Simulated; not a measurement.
# CSeH4, r2SCAN: a self-consistent calculation at fixed positions

Program: an electronic-structure code (development build), plane waves with its own PAW datasets. The system is an isolated atom, molecule or cluster in a periodic box.

## Input

Lengths are in Å, energies in eV and positions fractional. Keys for the starting density, mixing and convergence are left out.

```yaml
crystal:
  lattice:
    - [13.145904, 0.0, 0.0]
    - [0.0, 14.738004, 0.0]
    - [0.0, 0.0, 13.611604]
  atoms:
    - { symbol: C, position: [0.507493078, 0.556248803, 0.476789497] }
    - { symbol: Se, position: [0.515217194, 0.453205604, 0.581671727] }
    - { symbol: H, position: [0.530167287, 0.613643829, 0.508457016] }
    - { symbol: H, position: [0.433147754, 0.560654681, 0.447311496] }
    - { symbol: H, position: [0.556580617, 0.534828706, 0.418328273] }
    - { symbol: H, position: [0.566852246, 0.386356171, 0.523532914] }
kpoints:
  mp_grid: { grid: [1, 1, 1], shift: [0.0, 0.0, 0.0] }
magnetization:
  spin_polarized: false
scf:
  occupations: { method: fixed }
  lower_state_search: "off"
hamiltonian:
  pseudopotentials: { kind: paw }
  xc: r2scan
basis:
  ecutwfc: 500
```

## Result

- Free energy: -5793.5253 eV per cell, -965.5876 eV per atom (its zero depends on the PAW datasets)
- Valence electrons: 24
- k-points at the start of the run: 1
- Spin: not polarised

Electrons near each atom are the smooth valence density's integral over a sphere (radii in Å: C 1.06, Se 1.40, H 0.66). The spheres may overlap, only waves up to 11 Å⁻¹ are summed, and the values aren't ionic charges.

| Atom | Electrons |
|---|---|
| C 1 | 4.50 |
| Se 2 | 15.20 |
| H 3 | 1.00 |
| H 4 | 0.92 |
| H 5 | 0.90 |
| H 6 | 0.73 |

Long-wave Fourier components of the smooth valence density, as its integral over the cell times exp(-iG·r), in electrons:

| h k l | d, Å | Re | Im |
|---|---|---|---|
| 0 1 0 | 14.738 | -22.1 | -2.68 |
| 0 0 1 | 13.612 | -21.2 | 6.62 |
| 1 0 0 | 13.146 | -23.1 | 2.18 |
| 0 1 1 | 9.999 | 22.1 | -4.10 |
| 0 1 -1 | 9.999 | 16.8 | 8.30 |
| 1 1 0 | 9.810 | 21.7 | 0.62 |
| 1 -1 0 | 9.810 | 20.7 | -4.56 |
| 1 0 1 | 9.456 | 19.6 | -8.34 |
| 1 0 -1 | 9.456 | 21.1 | 4.54 |
| 1 1 1 | 7.959 | -21.1 | 5.94 |
| 1 1 -1 | 7.959 | -17.3 | -6.58 |
| 1 -1 1 | 7.959 | -15.0 | 9.55 |
| 1 -1 -1 | 7.959 | -21.5 | -2.08 |
| 0 2 0 | 7.369 | 17.0 | 4.93 |

This state isn't known to be the ground state.
